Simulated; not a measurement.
# Co2Cr, a composed functional: a self-consistent calculation at fixed positions

Program: an electronic-structure code (development build), plane waves with its own PAW datasets. The cell is a known structure type with other elements put in, at an estimated volume. It was generated, and needn't be a real material.

## Input

Lengths are in Å, energies in eV and positions fractional. Keys for the starting density, mixing and convergence are left out.

```yaml
crystal:
  lattice:
    - [1.951735, 3.3805, 0.0]
    - [-1.951735, 3.3805, 0.0]
    - [0.0, 0.0, 2.304643]
  atoms:
    - { symbol: Co, position: [0.3333, 0.3334, 0.5] }
    - { symbol: Co, position: [0.6666, 0.6667, 0.5] }
    - { symbol: Cr, position: [0.0, 0.0, 0.0] }
kpoints:
  mp_grid: { grid: [5, 5, 8], shift: [0.0, 0.0, 0.5] }
magnetization:
  spin_polarized: false
scf:
  occupations: { method: methfessel_paxton, width: 0.2271 }
  lower_state_search: "off"
hamiltonian:
  pseudopotentials: { kind: paw }
  xc:
    exchange: { pbe: { weight: 1.0, kappa: 0.733, mu: 0.2134 } }
    correlation: pbe
basis:
  ecutwfc: 420
```

## Result

- Free energy: -13620.1682 eV per cell, -4540.0561 eV per atom (its zero depends on the PAW datasets)
- Energy extrapolated to zero smearing: -13620.1689 eV per cell
- Valence electrons: 48
- k-points at the start of the run: 36
- Spin: not polarised

Electrons near each atom are the smooth valence density's integral over a sphere (radii in Å: Co 1.39, Cr 1.40). The spheres may overlap, only waves up to 11 Å⁻¹ are summed, and the values aren't ionic charges.

| Atom | Electrons |
|---|---|
| Co 1 | 17.45 |
| Co 2 | 17.45 |
| Cr 3 | 14.17 |

Long-wave Fourier components of the smooth valence density, as its integral over the cell times exp(-iG·r), in electrons:

| h k l | d, Å | Re | Im |
|---|---|---|---|
| 1 0 0 | 3.381 | -3.21 | 0.00 |
| 0 1 0 | 3.381 | -3.21 | 0.00 |
| 1 1 0 | 3.381 | -3.21 | 0.00 |
| 0 0 1 | 2.305 | -13.8 | 0.00 |
| 1 -1 0 | 1.952 | 25.0 | 0.01 |
| 1 2 0 | 1.952 | 25.0 | -0.01 |
| 2 1 0 | 1.952 | 25.0 | 0.01 |
| 0 1 1 | 1.904 | 15.2 | 0.00 |
| 0 1 -1 | 1.904 | 15.2 | 0.00 |
| 1 0 1 | 1.904 | 15.2 | 0.00 |
| 1 0 -1 | 1.904 | 15.2 | 0.00 |
| 1 1 1 | 1.904 | 15.2 | 0.00 |
| 1 1 -1 | 1.904 | 15.2 | 0.00 |
| 2 0 0 | 1.690 | -2.72 | -0.01 |

This state isn't known to be the ground state.
